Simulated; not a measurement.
# PdHfO2, a composed functional: a self-consistent calculation at fixed positions

Program: an electronic-structure code (development build), plane waves with its own PAW datasets. The cell is a known structure type with other elements put in, then strained and with its atoms displaced. It was generated, and needn't be a real material.

## Input

Lengths are in Å, energies in eV and positions fractional. Keys for the starting density, mixing and convergence are left out.

```yaml
crystal:
  lattice:
    - [1.541451, 2.688912, -0.039495]
    - [-1.551306, 2.694602, -0.031028]
    - [-0.014453, -1.879801, 6.579905]
  atoms:
    - { symbol: Pd, position: [0.891298, 0.075717, 0.007907] }
    - { symbol: Hf, position: [0.545679, 0.489777, 0.479784] }
    - { symbol: O, position: [0.153139, 0.157507, 0.3462] }
    - { symbol: O, position: [0.913898, 0.844536, 0.627039] }
kpoints:
  mp_grid: { grid: [4, 4, 2], shift: [0, 0, 0] }
magnetization:
  spin_polarized: false
scf:
  occupations: { method: fermi_dirac }
hamiltonian:
  pseudopotentials: { kind: paw }
  xc: { exchange: pbe, correlation: pbe, exx: { coeff: 0.402 } }
basis:
  ecutwfc: 420
```

## Result

The hybrid ran on the mesh above. Its free energy and density were then corrected to a 7×7×3 mesh, by adding the change that a PBE run showed between the two meshes.

- Free energy: -23831.4950 eV per cell, -5957.8737 eV per atom (its zero depends on the PAW datasets)
- Valence electrons: 56
- k-points at the start of the run: 20
- Spin: not polarised

Electrons near each atom are the smooth valence density's integral over a sphere (radii in Å: Pd 1.40, Hf 1.40, O 0.95). The spheres may overlap, only waves up to 11 Å⁻¹ are summed, and the values aren't ionic charges.

| Atom | Electrons |
|---|---|
| Pd 1 | 17.14 |
| Hf 2 | 24.98 |
| O 3 | 6.00 |
| O 4 | 5.94 |

Long-wave Fourier components of the smooth valence density, as its integral over the cell times exp(-iG·r), in electrons:

| h k l | d, Å | Re | Im |
|---|---|---|---|
| 0 0 1 | 6.555 | -13.9 | -4.37 |
| 0 0 2 | 3.277 | 28.7 | 3.01 |
| 1 1 -1 | 2.676 | 2.23 | 6.02 |
| 0 1 0 | 2.658 | -1.88 | -5.89 |
| 1 0 0 | 2.646 | -1.10 | 9.85 |
| 0 1 -1 | 2.596 | 27.4 | -5.47 |
| 1 0 -1 | 2.595 | 22.4 | 0.45 |
| 1 1 0 | 2.579 | 23.8 | -1.02 |
| 1 1 -2 | 2.387 | 15.3 | -1.15 |
| 0 1 1 | 2.349 | 14.7 | -2.50 |
| 1 0 1 | 2.334 | 14.3 | 4.14 |
| 1 0 -2 | 2.232 | -10.9 | 15.4 |
| 0 1 -2 | 2.227 | -11.8 | 0.54 |
| 1 1 1 | 2.194 | -9.43 | 3.23 |

This state isn't known to be the ground state.
